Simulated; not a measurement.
# ZrSi2Mn2, PBE with spin-orbit coupling: a self-consistent calculation at fixed positions

Program: an electronic-structure code (development build), plane waves with its own PAW datasets. The cell is a known structure type with other elements put in, then strained and with its atoms displaced. It was generated, and needn't be a real material.

## Input

Lengths are in Å, energies in eV and positions fractional. Keys for the starting density, mixing and convergence are left out.

```yaml
crystal:
  lattice:
    - [0.017359, 3.905188, -0.005797]
    - [3.89391, 0.017359, 0.041539]
    - [1.901435, 1.968837, -5.027928]
  atoms:
    - { symbol: Zr, position: [0.997805, 0.981972, 0.999243] }
    - { symbol: Si, position: [0.381618, 0.378823, 0.234483] }
    - { symbol: Si, position: [0.604069, 0.621132, 0.776566] }
    - { symbol: Mn, position: [0.744976, 0.242156, 0.499721], spin: 4.5, spin_axis: [-0.22982, -0.12163, 0.9656] }
    - { symbol: Mn, position: [0.241681, 0.748942, 0.502797], spin: 4.5, spin_axis: [-0.22982, -0.12163, 0.9656] }
kpoints:
  mp_grid: { grid: [5, 5, 4], shift: [0.0, 0.0, 0.0] }
magnetization:
  noncollinear: true
  spin_orbit: true
scf:
  occupations: { method: fermi_dirac }
hamiltonian:
  pseudopotentials: { kind: paw_fr }
  xc: pbe
basis:
  ecutwfc: 420
```

## Result

- Free energy: -13257.1795 eV per cell, -2651.4359 eV per atom (its zero depends on the PAW datasets)
- Energy extrapolated to zero smearing: -13257.1385 eV per cell
- Valence electrons: 50
- k-points at the start of the run: 100
- Spin: spinor wavefunctions
- Total spin moment of the cell: about (0.0, 0.1, 3.8) μB

Electrons near each atom are the smooth valence density's integral over a sphere (radii in Å: Zr 1.40, Si 1.40, Mn 1.40). The spheres may overlap, only waves up to 11 Å⁻¹ are summed, and the values aren't ionic charges. The spin moments are the program's own, under a smooth weight round each atom that overlaps its neighbours', so an atom can show some of a neighbour's spin and they needn't add up to the total.

| Atom | Electrons | Spin moment (x, y, z), μB |
|---|---|---|
| Zr 1 | 9.87 | 0.00, 0.00, -0.07 |
| Si 2 | 3.88 | 0.00, 0.00, 0.02 |
| Si 3 | 3.85 | 0.00, 0.00, 0.01 |
| Mn 4 | 14.80 | 0.00, 0.06, 1.88 |
| Mn 5 | 14.80 | -0.01, 0.06, 1.87 |

Long-wave Fourier components of the smooth valence density, as its integral over the cell times exp(-iG·r), in electrons:

| h k l | d, Å | Re | Im |
|---|---|---|---|
| 0 0 1 | 5.045 | -16.4 | 0.23 |
| 0 1 0 | 3.659 | 5.16 | 0.85 |
| 1 0 1 | 3.646 | 4.63 | 0.11 |
| 1 0 0 | 3.638 | 4.79 | -0.01 |
| 0 1 1 | 3.606 | 3.72 | 0.94 |
| 1 1 1 | 2.769 | -12.8 | -0.51 |
| 1 -1 0 | 2.745 | -12.8 | -0.72 |
| 0 1 -1 | 2.572 | 5.30 | 0.54 |
| 1 0 2 | 2.552 | 5.26 | 0.09 |
| 1 0 -1 | 2.545 | 4.97 | 0.07 |
| 0 0 2 | 2.522 | 21.9 | -0.16 |
| 0 1 2 | 2.518 | 5.93 | 0.53 |
| 1 1 0 | 2.441 | 22.4 | 1.82 |
| 1 -1 1 | 2.429 | 22.2 | -0.31 |

This state isn't known to be the ground state.
